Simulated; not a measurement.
# La2PdO4, RPBE: a self-consistent calculation at fixed positions

Program: an electronic-structure code (development build), plane waves with its own PAW datasets. The cell matches entry 1000483 of the Crystallography Open Database, at 0.962 times its volume per atom.

## Input

Lengths are in Å, energies in eV and positions fractional. Keys for the starting density, mixing and convergence are left out.

```yaml
crystal:
  lattice:
    - [-2.00137051, 2.00137051, 6.2286796]
    - [2.00137051, -2.00137051, 6.2286796]
    - [2.00137051, 2.00137051, -6.2286796]
  atoms:
    - { symbol: La, position: [0.351, 0.351, 0.0] }
    - { symbol: La, position: [0.649, 0.649, 0.0] }
    - { symbol: Pd, position: [0.0, 0.0, 0.0] }
    - { symbol: O, position: [0.5, 0.0, 0.5] }
    - { symbol: O, position: [0.0, 0.5, 0.5] }
    - { symbol: O, position: [0.75, 0.25, 0.5] }
    - { symbol: O, position: [0.25, 0.75, 0.5] }
kpoints:
  mp_grid: { grid: [5, 5, 6], shift: [0.5, 0.5, 0.0] }
magnetization:
  spin_polarized: false
scf:
  occupations: { method: fermi_dirac }
  lower_state_search: "off"
hamiltonian:
  pseudopotentials: { kind: paw }
  xc: rpbe
basis:
  ecutwfc: 420
```

## Result

- Free energy: -21784.3940 eV per cell, -3112.0563 eV per atom (its zero depends on the PAW datasets)
- Energy extrapolated to zero smearing: -21784.3585 eV per cell
- Valence electrons: 64
- k-points at the start of the run: 48
- Spin: not polarised

Electrons near each atom are the smooth valence density's integral over a sphere (radii in Å: La 1.40, Pd 1.40, O 0.95). The spheres may overlap, only waves up to 11 Å⁻¹ are summed, and the values aren't ionic charges.

| Atom | Electrons |
|---|---|
| La 1 | 8.34 |
| La 2 | 8.34 |
| Pd 3 | 17.69 |
| O 4 | 5.70 |
| O 5 | 5.70 |
| O 6 | 5.73 |
| O 7 | 5.73 |

Long-wave Fourier components of the smooth valence density, as its integral over the cell times exp(-iG·r), in electrons:

| h k l | d, Å | Re | Im |
|---|---|---|---|
| 1 1 -1 | 6.229 | 10.9 | 0.00 |
| 0 1 0 | 3.811 | 6.70 | 0.00 |
| 0 1 -1 | 3.811 | 6.70 | 0.00 |
| 1 0 0 | 3.811 | 6.70 | 0.00 |
| 1 0 -1 | 3.811 | 6.70 | 0.00 |
| 2 2 -2 | 3.114 | 23.2 | 0.00 |
| 1 2 -1 | 2.882 | 18.4 | 0.00 |
| 1 2 -2 | 2.882 | 18.4 | 0.00 |
| 2 1 -1 | 2.882 | 18.4 | 0.00 |
| 2 1 -2 | 2.882 | 18.4 | 0.00 |
| 1 -1 0 | 2.830 | 0.96 | 0.00 |
| 0 0 1 | 2.830 | 0.96 | 0.00 |
| 0 2 -1 | 2.577 | 8.52 | 0.00 |
| 1 1 0 | 2.577 | 8.52 | 0.00 |

This state isn't known to be the ground state.
